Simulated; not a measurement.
# Sc4Pd6B4, PBE: a self-consistent calculation at fixed positions

Program: an electronic-structure code (development build), plane waves with its own PAW datasets. The cell is a slab in vacuum. It was generated, and needn't be a real material.

## Input

Lengths are in Å, energies in eV and positions fractional. Keys for the starting density, mixing and convergence are left out.

```yaml
crystal:
  lattice:
    - [6.915594, 0.0, 0.0]
    - [0.41263, -7.83855, 0.0]
    - [0.0, 0.0, 14.60396]
  atoms:
    - { symbol: Sc, position: [0.813837, 0.185009, 0.177522] }
    - { symbol: Sc, position: [0.68921, 0.819147, 0.211786] }
    - { symbol: Sc, position: [0.211527, 0.283408, 0.046078] }
    - { symbol: Sc, position: [0.034203, 0.67642, 0.100251] }
    - { symbol: Pd, position: [0.826548, 0.39902, 0.023028] }
    - { symbol: Pd, position: [0.371444, 0.592748, 0.15571] }
    - { symbol: Pd, position: [0.488865, 0.08887, 0.139658] }
    - { symbol: Pd, position: [0.730864, 0.912726, 0.02803] }
    - { symbol: Pd, position: [0.131289, 0.001421, 0.098603] }
    - { symbol: Pd, position: [0.76804, 0.502082, 0.166392] }
    - { symbol: B, position: [0.192566, 0.149428, 0.2079] }
    - { symbol: B, position: [0.310424, 0.877917, 0.175481] }
    - { symbol: B, position: [0.564589, 0.399892, 0.088004] }
    - { symbol: B, position: [0.683924, 0.633829, 0.04954] }
kpoints:
  mp_grid: { grid: [3, 3, 1], shift: [0.5, 0.0, 0.0] }
magnetization:
  spin_polarized: false
scf:
  occupations: { method: fermi_dirac }
  lower_state_search: "off"
hamiltonian:
  pseudopotentials: { kind: paw }
  xc: pbe
basis:
  ecutwfc: 420
```

## Result

- Free energy: -50994.5264 eV per cell, -3642.4662 eV per atom (its zero depends on the PAW datasets)
- Energy extrapolated to zero smearing: -50994.3056 eV per cell
- Valence electrons: 164
- k-points at the start of the run: 5
- Spin: not polarised

Electrons near each atom are the smooth valence density's integral over a sphere (radii in Å: Sc 1.40, Pd 1.40, B 1.15). The spheres may overlap, only waves up to 11 Å⁻¹ are summed, and the values aren't ionic charges.

| Atom | Electrons |
|---|---|
| Sc 1 | 9.71 |
| Sc 2 | 9.54 |
| Sc 3 | 9.56 |
| Sc 4 | 9.69 |
| Pd 5 | 17.71 |
| Pd 6 | 17.33 |
| Pd 7 | 17.54 |
| Pd 8 | 17.17 |
| Pd 9 | 17.81 |
| Pd 10 | 17.99 |
| B 11 | 2.50 |
| B 12 | 2.85 |
| B 13 | 2.91 |
| B 14 | 2.75 |

Long-wave Fourier components of the smooth valence density, as its integral over the cell times exp(-iG·r), in electrons:

| h k l | d, Å | Re | Im |
|---|---|---|---|
| 0 0 1 | 14.604 | 113 | -96.4 |
| 0 1 0 | 7.839 | 2.12 | -1.57 |
| 0 0 2 | 7.302 | 15.3 | -107 |
| 0 1 1 | 6.907 | 5.47 | -5.49 |
| 0 1 -1 | 6.907 | -0.89 | -3.78 |
| 1 0 0 | 6.906 | -0.80 | 27.0 |
| 1 0 1 | 6.243 | 16.1 | 26.9 |
| 1 0 -1 | 6.243 | -4.33 | 9.76 |
| 0 1 2 | 5.343 | 3.59 | -10.9 |
| 0 1 -2 | 5.343 | 3.08 | -6.05 |
| 1 1 0 | 5.322 | -7.28 | -16.3 |
| 1 -1 0 | 5.052 | -2.44 | -7.70 |
| 1 0 2 | 5.017 | 21.0 | 10.6 |
| 1 0 -2 | 5.017 | 14.0 | 1.88 |

This state isn't known to be the ground state.
